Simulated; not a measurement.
# Sr3Bi6O18, a composed functional: a self-consistent calculation at fixed positions

Program: an electronic-structure code (development build), plane waves with its own PAW datasets. The cell is a slab in vacuum. It was generated, and needn't be a real material.

## Input

Lengths are in Å, energies in eV and positions fractional. Keys for the starting density, mixing and convergence are left out.

```yaml
crystal:
  lattice:
    - [5.409387, 0.0, 0.0]
    - [-2.741802, 7.15152, 0.0]
    - [0.0, 0.0, 27.25459415]
  atoms:
    - { symbol: Sr, position: [0.915852, 0.140905, 0.34851709] }
    - { symbol: Sr, position: [0.642808, 0.584411, 0.47659246] }
    - { symbol: Sr, position: [0.369976, 0.030179, 0.60445679] }
    - { symbol: Bi, position: [0.622351, 0.568759, 0.32572348] }
    - { symbol: Bi, position: [0.341398, 0.006291, 0.45488857] }
    - { symbol: Bi, position: [0.077128, 0.451949, 0.58400071] }
    - { symbol: Bi, position: [0.208883, 0.717389, 0.36805919] }
    - { symbol: Bi, position: [0.931836, 0.154456, 0.49719742] }
    - { symbol: Bi, position: [0.650212, 0.597649, 0.62580614] }
    - { symbol: O, position: [0.562115, 0.822317, 0.33364545] }
    - { symbol: O, position: [0.295377, 0.270614, 0.4646224] }
    - { symbol: O, position: [0.022275, 0.715507, 0.59049914] }
    - { symbol: O, position: [0.219295, 0.997947, 0.38368596] }
    - { symbol: O, position: [0.933708, 0.424889, 0.51277047] }
    - { symbol: O, position: [0.651892, 0.865202, 0.63909308] }
    - { symbol: O, position: [0.738554, 0.145524, 0.42879279] }
    - { symbol: O, position: [0.453595, 0.587834, 0.55799395] }
    - { symbol: O, position: [0.190648, 0.036732, 0.68812597] }
    - { symbol: O, position: [0.609925, 0.294259, 0.31187403] }
    - { symbol: O, position: [0.342124, 0.738564, 0.43986805] }
    - { symbol: O, position: [0.052483, 0.174072, 0.56880522] }
    - { symbol: O, position: [0.256956, 0.457834, 0.36022316] }
    - { symbol: O, position: [0.989148, 0.900888, 0.48891323] }
    - { symbol: O, position: [0.710505, 0.345235, 0.61780819] }
    - { symbol: O, position: [0.81402, 0.56966, 0.39112753] }
    - { symbol: O, position: [0.547951, 0.013011, 0.5197869] }
    - { symbol: O, position: [0.268877, 0.455063, 0.64899036] }
kpoints:
  mp_grid: { grid: [4, 3, 1], shift: [0.0, 0.0, 0.0] }
magnetization:
  spin_polarized: false
scf:
  occupations: { method: fermi_dirac, width: 0.0389 }
  lower_state_search: "off"
hamiltonian:
  pseudopotentials: { kind: paw }
  xc: { exchange: rpw86, correlation: pbe }
efield:
  axis: 3
  dipole_correction: true
basis:
  ecutwfc: 420
```

## Result

- Free energy: -95936.7713 eV per cell, -3553.2138 eV per atom (its zero depends on the PAW datasets)
- Energy extrapolated to zero smearing: -95936.7053 eV per cell
- Valence electrons: 228
- k-points at the start of the run: 7
- Spin: not polarised

Electrons near each atom are the smooth valence density's integral over a sphere (radii in Å: Sr 1.40, Bi 1.40, O 0.95). The spheres may overlap, only waves up to 11 Å⁻¹ are summed, and the values aren't ionic charges.

| Atom | Electrons |
|---|---|
| Sr 1 | 8.05 |
| Sr 2 | 8.06 |
| Sr 3 | 8.06 |
| Bi 4 | 13.09 |
| Bi 5 | 13.29 |
| Bi 6 | 13.27 |
| Bi 7 | 13.16 |
| Bi 8 | 13.30 |
| Bi 9 | 13.08 |
| O 10 | 5.71 |
| O 11 | 5.69 |
| O 12 | 5.64 |
| O 13 | 5.69 |
| O 14 | 5.70 |
| O 15 | 5.46 |
| O 16 | 5.67 |
| O 17 | 5.72 |
| O 18 | 5.18 |
| O 19 | 5.50 |
| O 20 | 5.71 |
| O 21 | 5.70 |
| O 22 | 5.68 |
| O 23 | 5.74 |
| O 24 | 5.68 |
| O 25 | 5.68 |
| O 26 | 5.71 |
| O 27 | 5.64 |

Long-wave Fourier components of the smooth valence density, as its integral over the cell times exp(-iG·r), in electrons:

| h k l | d, Å | Re | Im |
|---|---|---|---|
| 0 0 1 | 27.255 | -175 | -15.5 |
| 0 0 2 | 13.627 | 60.9 | 11.1 |
| 0 0 3 | 9.085 | 28.8 | 8.49 |
| 0 1 0 | 7.152 | -9.96 | 2.99 |
| 0 1 1 | 6.917 | 8.92 | -0.20 |
| 0 1 -1 | 6.917 | -3.43 | 2.07 |
| 0 0 4 | 6.814 | -44.5 | -19.4 |
| 0 1 2 | 6.332 | 4.51 | 1.52 |
| 0 1 -2 | 6.332 | 21.9 | -23.1 |
| 0 1 3 | 5.619 | -19.5 | -6.46 |
| 0 1 -3 | 5.619 | -32.1 | 48.2 |
| 0 0 5 | 5.451 | 7.83 | 5.78 |
| 1 -1 0 | 5.068 | 1.22 | 3.31 |
| 1 0 0 | 5.051 | -5.00 | -5.14 |

This state isn't known to be the ground state.
